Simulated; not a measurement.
# Be7, r2SCAN: a self-consistent calculation at fixed positions

Program: an electronic-structure code (development build), plane waves with its own PAW datasets. The cell is a crystal's, with a point defect. It was generated, and needn't be a real material.

## Input

Lengths are in Å, energies in eV and positions fractional. Keys for the starting density, mixing and convergence are left out.

```yaml
crystal:
  lattice:
    - [3.404489, 1.977777, -0.002291]
    - [-2.255666, 3.931316, -0.003501]
    - [-0.000424, -0.003414, 3.560687]
  atoms:
    - { symbol: Be, position: [0.161288, 0.250089, 0.246328] }
    - { symbol: Be, position: [0.194485, 0.766749, 0.248906] }
    - { symbol: Be, position: [0.70606, 0.996425, 0.2501] }
    - { symbol: Be, position: [0.649072, 0.517804, 0.215334] }
    - { symbol: Be, position: [0.348415, 0.466716, 0.72894] }
    - { symbol: Be, position: [0.358934, 0.000656, 0.775037] }
    - { symbol: Be, position: [0.823759, 0.257416, 0.791986] }
kpoints:
  mp_grid: { grid: [5, 4, 5], shift: [0.0, 0.5, 0.5] }
magnetization:
  spin_polarized: false
scf:
  occupations: { method: fermi_dirac }
  lower_state_search: "off"
hamiltonian:
  pseudopotentials: { kind: paw }
  xc: r2scan
basis:
  ecutwfc: 500
```

## Result

- Free energy: -651.3116 eV per cell, -93.0445 eV per atom (its zero depends on the PAW datasets)
- Energy extrapolated to zero smearing: -651.2834 eV per cell
- Valence electrons: 14
- k-points at the start of the run: 50
- Spin: not polarised

Electrons near each atom are the smooth valence density's integral over a sphere (radii in Å: Be 1.31). The spheres may overlap, only waves up to 11 Å⁻¹ are summed, and the values aren't ionic charges.

| Atom | Electrons |
|---|---|
| Be 1 | 2.39 |
| Be 2 | 2.20 |
| Be 3 | 2.21 |
| Be 4 | 2.21 |
| Be 5 | 2.30 |
| Be 6 | 2.21 |
| Be 7 | 2.32 |

Long-wave Fourier components of the smooth valence density, as its integral over the cell times exp(-iG·r), in electrons:

| h k l | d, Å | Re | Im |
|---|---|---|---|
| 0 1 0 | 4.532 | 0.09 | -1.30 |
| 1 0 0 | 3.937 | -0.77 | -0.71 |
| 0 0 1 | 3.561 | 0.52 | -0.85 |
| 1 1 0 | 2.980 | 0.58 | -0.33 |
| 1 -1 0 | 2.965 | -0.18 | 0.39 |
| 0 1 -1 | 2.802 | -0.59 | -0.05 |
| 0 1 1 | 2.798 | 0.69 | -0.27 |
| 1 0 -1 | 2.642 | -0.20 | 0.51 |
| 1 0 1 | 2.639 | 0.17 | -0.13 |
| 1 1 -1 | 2.288 | 0.11 | -0.15 |
| 1 1 1 | 2.283 | 0.02 | -0.15 |
| 1 -1 1 | 2.278 | 0.00 | -0.22 |
| 1 -1 -1 | 2.278 | -0.18 | 0.13 |
| 0 2 0 | 2.266 | 0.08 | 0.12 |

This state isn't known to be the ground state.
